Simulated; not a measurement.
# I6Cs2Te, PBE: a self-consistent calculation at fixed positions

Program: an electronic-structure code (development build), plane waves with its own PAW datasets. The cell is a slab in vacuum. It was generated, and needn't be a real material.

## Input

Lengths are in Å, energies in eV and positions fractional. Keys for the starting density, mixing and convergence are left out.

```yaml
crystal:
  lattice:
    - [11.609531, 0.0, 0.0]
    - [0.053462, -8.34023, 0.0]
    - [0.0, 0.0, 19.19849184]
  atoms:
    - { symbol: I, position: [0.354564, 0.873441, 0.44996545] }
    - { symbol: I, position: [0.124496, 0.131456, 0.55534042] }
    - { symbol: I, position: [0.869159, 0.869288, 0.44274311] }
    - { symbol: I, position: [0.620696, 0.115844, 0.55586933] }
    - { symbol: I, position: [0.633783, 0.615114, 0.5558777] }
    - { symbol: I, position: [0.129518, 0.621307, 0.55725689] }
    - { symbol: Cs, position: [0.375376, 0.370379, 0.44710246] }
    - { symbol: Cs, position: [0.875209, 0.367127, 0.44764727] }
    - { symbol: Te, position: [0.135747, 0.861316, 0.44297744] }
kpoints:
  mp_grid: { grid: [2, 2, 1], shift: [0.5, 0.5, 0.0] }
magnetization:
  spin_polarized: false
scf:
  occupations: { method: fermi_dirac }
  lower_state_search: "off"
hamiltonian:
  pseudopotentials: { kind: paw }
  xc: pbe
efield:
  axis: 3
  dipole_correction: true
basis:
  ecutwfc: 420
```

## Result

- Free energy: -63402.5547 eV per cell, -7044.7283 eV per atom (its zero depends on the PAW datasets)
- Energy extrapolated to zero smearing: -63402.3798 eV per cell
- Valence electrons: 136
- k-points at the start of the run: 2
- Spin: not polarised

Electrons near each atom are the smooth valence density's integral over a sphere (radii in Å: I 1.40, Cs 1.40, Te 1.40). The spheres may overlap, only waves up to 11 Å⁻¹ are summed, and the values aren't ionic charges.

| Atom | Electrons |
|---|---|
| I 1 | 15.15 |
| I 2 | 15.01 |
| I 3 | 15.05 |
| I 4 | 14.98 |
| I 5 | 14.98 |
| I 6 | 15.00 |
| Cs 7 | 6.66 |
| Cs 8 | 6.67 |
| Te 9 | 13.96 |

Long-wave Fourier components of the smooth valence density, as its integral over the cell times exp(-iG·r), in electrons:

| h k l | d, Å | Re | Im |
|---|---|---|---|
| 0 0 1 | 19.198 | -126 | 1.22 |
| 1 0 0 | 11.609 | 11.1 | -12.1 |
| 1 0 1 | 9.934 | -13.8 | 7.01 |
| 1 0 -1 | 9.934 | -6.40 | 15.7 |
| 0 0 2 | 9.599 | 97.7 | -2.38 |
| 0 1 0 | 8.340 | 20.5 | 22.5 |
| 0 1 1 | 7.650 | -10.9 | -28.4 |
| 0 1 -1 | 7.650 | -27.2 | -13.1 |
| 1 0 2 | 7.398 | 14.1 | -1.64 |
| 1 0 -2 | 7.398 | 0.58 | -16.9 |
| 1 1 0 | 6.794 | 13.5 | 0.43 |
| 1 -1 0 | 6.753 | -1.91 | -15.4 |
| 1 1 1 | 6.405 | -11.7 | -5.75 |
| 1 1 -1 | 6.405 | -13.2 | 5.57 |

This state isn't known to be the ground state.
